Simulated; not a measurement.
# O4Al2Rb2, a composed functional: a self-consistent calculation at fixed positions

Program: an electronic-structure code (development build), plane waves with its own PAW datasets. The cell matches entry 1541490 of the Crystallography Open Database, at 0.977 times its volume per atom.

## Input

Lengths are in Å, energies in eV and positions fractional. Keys for the starting density, mixing and convergence are left out.

```yaml
crystal:
  lattice:
    - [0.0, 3.924195, 3.924195]
    - [3.924195, 0.0, 3.924195]
    - [3.924195, 3.924195, 0.0]
  atoms:
    - { symbol: O, position: [0.125, 0.125, 0.125] }
    - { symbol: O, position: [0.625, 0.125, 0.125] }
    - { symbol: O, position: [0.125, 0.125, 0.625] }
    - { symbol: O, position: [0.125, 0.625, 0.125] }
    - { symbol: Al, position: [0.0, 0.0, 0.0] }
    - { symbol: Al, position: [0.25, 0.25, 0.25] }
    - { symbol: Rb, position: [0.5, 0.5, 0.5] }
    - { symbol: Rb, position: [0.75, 0.75, 0.75] }
kpoints:
  mp_grid: { grid: [4, 4, 4], shift: [0.0, 0.0, 0.0] }
magnetization:
  spin_polarized: false
scf:
  occupations: { method: fermi_dirac }
  lower_state_search: "off"
hamiltonian:
  pseudopotentials: { kind: paw }
  xc: { exchange: { rpbe: 0.76, b88: 0.24 }, correlation: pbe }
total_charge: 1
basis:
  ecutwfc: 420
```

## Result

- Free energy: -9922.7517 eV per cell, -1240.3440 eV per atom (its zero depends on the PAW datasets)
- Energy extrapolated to zero smearing: -9922.6759 eV per cell
- Valence electrons: 47
- k-points at the start of the run: 8
- Spin: not polarised

Electrons near each atom are the smooth valence density's integral over a sphere (radii in Å: O 0.95, Al 1.40, Rb 1.40). The spheres may overlap, only waves up to 11 Å⁻¹ are summed, and the values aren't ionic charges.

| Atom | Electrons |
|---|---|
| O 1 | 5.80 |
| O 2 | 5.80 |
| O 3 | 5.80 |
| O 4 | 5.80 |
| Al 5 | 5.23 |
| Al 6 | 5.23 |
| Rb 7 | 7.45 |
| Rb 8 | 7.45 |

Long-wave Fourier components of the smooth valence density, as its integral over the cell times exp(-iG·r), in electrons:

| h k l | d, Å | Re | Im |
|---|---|---|---|
| 0 1 0 | 4.531 | 2.90 | -2.90 |
| 1 0 0 | 4.531 | 2.90 | -2.90 |
| 0 0 1 | 4.531 | 2.90 | -2.90 |
| 1 1 1 | 4.531 | 2.90 | 2.90 |
| 1 -1 0 | 2.775 | 8.09 | 0.00 |
| 1 2 1 | 2.775 | 8.09 | 0.00 |
| 2 1 1 | 2.775 | 8.09 | 0.00 |
| 0 1 -1 | 2.775 | 8.09 | 0.00 |
| 1 0 -1 | 2.775 | 8.09 | 0.00 |
| 1 1 2 | 2.775 | 8.09 | 0.00 |
| 0 2 1 | 2.366 | -8.04 | -8.04 |
| 1 2 0 | 2.366 | -8.04 | -8.04 |
| 1 -1 1 | 2.366 | -8.04 | 8.04 |
| 1 -1 -1 | 2.366 | -8.04 | -8.04 |

This state isn't known to be the ground state.
